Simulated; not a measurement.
# HfS, PBE: a self-consistent calculation at fixed positions

Program: an electronic-structure code (development build), plane waves with its own PAW datasets. The cell is a known structure type with other elements put in, at an estimated volume. It was generated, and needn't be a real material.

## Input

Lengths are in Å, energies in eV and positions fractional. Keys for the starting density, mixing and convergence are left out.

```yaml
crystal:
  lattice:
    - [0.0, 2.598883, 2.598883]
    - [2.598883, 0.0, 2.598883]
    - [2.598883, 2.598883, 0.0]
  atoms:
    - { symbol: Hf, position: [0.5, 0.5, 0.5] }
    - { symbol: S, position: [0.0, 0.0, 0.0] }
kpoints:
  mp_grid: { grid: [6, 6, 6], shift: [0.0, 0.0, 0.0] }
magnetization:
  spin_polarized: false
scf:
  occupations: { method: fermi_dirac, width: 0.1453 }
  lower_state_search: "off"
hamiltonian:
  pseudopotentials: { kind: paw }
  xc: pbe
basis:
  ecutwfc: 420
```

## Result

- Free energy: -16625.6137 eV per cell, -8312.8069 eV per atom (its zero depends on the PAW datasets)
- Energy extrapolated to zero smearing: -16625.5661 eV per cell
- Valence electrons: 32
- k-points at the start of the run: 16
- Spin: not polarised

Electrons near each atom are the smooth valence density's integral over a sphere (radii in Å: Hf 1.40, S 1.32). The spheres may overlap, only waves up to 11 Å⁻¹ are summed, and the values aren't ionic charges.

| Atom | Electrons |
|---|---|
| Hf 1 | 24.08 |
| S 2 | 5.69 |

Long-wave Fourier components of the smooth valence density, as the integral over the cell of the density times exp(-iG·r), in electrons:

| h k l | d, Å | Re | Im |
|---|---|---|---|
| 0 0 1 | 3.001 | -14.8 | 0.00 |
| 0 1 0 | 3.001 | -14.8 | 0.00 |
| 1 0 0 | 3.001 | -14.8 | 0.00 |
| 1 1 1 | 3.001 | -14.8 | 0.00 |
| 0 1 1 | 2.599 | 17.6 | 0.00 |
| 1 0 1 | 2.599 | 17.6 | 0.00 |
| 1 1 0 | 2.599 | 17.6 | 0.00 |
| 0 1 -1 | 1.838 | 11.4 | 0.00 |
| 1 0 -1 | 1.838 | 11.4 | 0.00 |
| 1 1 2 | 1.838 | 11.4 | 0.00 |
| 1 2 1 | 1.838 | 11.4 | 0.00 |
| 1 -1 0 | 1.838 | 11.4 | 0.00 |
| 2 1 1 | 1.838 | 11.4 | 0.00 |
| 0 1 2 | 1.567 | -8.46 | 0.00 |

This state isn't known to be the ground state.
